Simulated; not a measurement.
# Zr2Ti2As2, PBE: a self-consistent calculation at fixed positions

Program: an electronic-structure code (development build), plane waves with its own PAW datasets. The cell matches entry 4000091 of the Crystallography Open Database, at 1.021 times its volume per atom.

## Input

Lengths are in Å, energies in eV and positions fractional. Keys for the starting density, mixing and convergence are left out.

```yaml
crystal:
  lattice:
    - [0.0, 3.81901, 0.0]
    - [3.81901, 0.0, 0.0]
    - [1.909505, 1.909505, -7.452145]
  atoms:
    - { symbol: Zr, position: [0.32097, 0.32097, 0.35806] }
    - { symbol: Zr, position: [0.67903, 0.67903, 0.64194] }
    - { symbol: Ti, position: [0.5, 0.0, 0.0] }
    - { symbol: Ti, position: [0.0, 0.5, 0.0] }
    - { symbol: As, position: [0.13029, 0.13029, 0.73942] }
    - { symbol: As, position: [0.86971, 0.86971, 0.26058] }
kpoints:
  mp_grid: { grid: [5, 5, 3], shift: [0.0, 0.0, 0.0] }
magnetization:
  spin_polarized: false
scf:
  occupations: { method: fermi_dirac, width: 0.0552 }
  lower_state_search: "off"
hamiltonian:
  pseudopotentials: { kind: paw }
  xc: pbe
basis:
  ecutwfc: 420
```

## Result

- Free energy: -23085.2668 eV per cell, -3847.5445 eV per atom (its zero depends on the PAW datasets)
- Energy extrapolated to zero smearing: -23085.2517 eV per cell
- Valence electrons: 78
- k-points at the start of the run: 24
- Spin: not polarised

Electrons near each atom are the smooth valence density's integral over a sphere (radii in Å: Zr 1.40, Ti 1.40, As 1.40). The spheres may overlap, only waves up to 11 Å⁻¹ are summed, and the values aren't ionic charges.

| Atom | Electrons |
|---|---|
| Zr 1 | 10.03 |
| Zr 2 | 10.03 |
| Ti 3 | 11.08 |
| Ti 4 | 11.08 |
| As 5 | 14.42 |
| As 6 | 14.42 |

Long-wave Fourier components of the smooth valence density, as its integral over the cell times exp(-iG·r), in electrons:

| h k l | d, Å | Re | Im |
|---|---|---|---|
| 0 0 1 | 7.452 | 6.84 | 0.00 |
| 0 0 2 | 3.726 | -8.53 | 0.00 |
| 0 1 0 | 3.700 | 9.09 | 0.00 |
| 0 1 1 | 3.700 | 9.09 | 0.00 |
| 1 0 0 | 3.700 | 9.09 | 0.00 |
| 1 0 1 | 3.700 | 9.09 | 0.00 |
| 0 1 2 | 3.028 | -4.15 | 0.00 |
| 0 1 -1 | 3.028 | -4.15 | 0.00 |
| 1 0 2 | 3.028 | -4.15 | 0.00 |
| 1 0 -1 | 3.028 | -4.15 | 0.00 |
| 1 1 1 | 2.700 | 15.8 | 0.00 |
| 1 -1 0 | 2.700 | 15.8 | 0.00 |
| 1 1 0 | 2.539 | -19.6 | 0.00 |
| 1 1 2 | 2.539 | -19.6 | 0.00 |

This state isn't known to be the ground state.
